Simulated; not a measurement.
# Ru2Si2Ho, PBE: a self-consistent calculation at fixed positions

Program: an electronic-structure code (development build), plane waves with its own PAW datasets. The cell is strained, with displaced atoms. It was generated, and needn't be a real material.

## Input

Lengths are in Å, energies in eV and positions fractional. Keys for the starting density, mixing and convergence are left out.

```yaml
crystal:
  lattice:
    - [0.076742, 3.994057, 0.000838]
    - [4.229137, 0.076742, 0.009172]
    - [2.14242, 2.034439, -4.706447]
  atoms:
    - { symbol: Ru, position: [0.754514, 0.248152, 0.497464] }
    - { symbol: Ru, position: [0.25835, 0.762218, 0.494718] }
    - { symbol: Si, position: [0.359015, 0.352343, 0.262507] }
    - { symbol: Si, position: [0.621513, 0.625247, 0.737946] }
    - { symbol: Ho, position: [0.995944, 0.000734, 0.003203] }
kpoints:
  mp_grid: { grid: [5, 5, 4], shift: [0.0, 0.5, 0.5] }
magnetization:
  spin_polarized: false
scf:
  occupations: { method: fermi_dirac }
  lower_state_search: "off"
hamiltonian:
  pseudopotentials: { kind: paw }
  xc: pbe
basis:
  ecutwfc: 420
```

## Result

- Free energy: -24349.7085 eV per cell, -4869.9417 eV per atom (its zero depends on the PAW datasets)
- Energy extrapolated to zero smearing: -24349.3341 eV per cell
- Valence electrons: 61
- k-points at the start of the run: 50
- Spin: not polarised

Electrons near each atom are the smooth valence density's integral over a sphere (radii in Å: Ru 1.40, Si 1.40, Ho 1.40). The spheres may overlap, only waves up to 11 Å⁻¹ are summed, and the values aren't ionic charges.

| Atom | Electrons |
|---|---|
| Ru 1 | 15.61 |
| Ru 2 | 15.62 |
| Si 3 | 4.22 |
| Si 4 | 4.12 |
| Ho 5 | 18.98 |

Long-wave Fourier components of the smooth valence density, as its integral over the cell times exp(-iG·r), in electrons:

| h k l | d, Å | Re | Im |
|---|---|---|---|
| 0 0 1 | 4.711 | -9.17 | -0.99 |
| 0 1 0 | 3.863 | 14.3 | -0.29 |
| 0 1 1 | 3.850 | 12.2 | -0.57 |
| 1 0 0 | 3.676 | 12.7 | 0.26 |
| 1 0 1 | 3.675 | 13.1 | -0.06 |
| 1 1 1 | 2.958 | -3.57 | 1.26 |
| 1 -1 0 | 2.850 | -3.48 | 0.53 |
| 0 1 -1 | 2.526 | 12.0 | 0.31 |
| 0 1 2 | 2.516 | 13.2 | -0.45 |
| 1 1 0 | 2.509 | 27.6 | -0.97 |
| 1 1 2 | 2.501 | 27.6 | -0.65 |
| 1 0 -1 | 2.469 | 12.8 | 0.57 |
| 1 0 2 | 2.468 | 12.6 | -0.11 |
| 1 -1 1 | 2.441 | 26.8 | 0.37 |

This state isn't known to be the ground state.
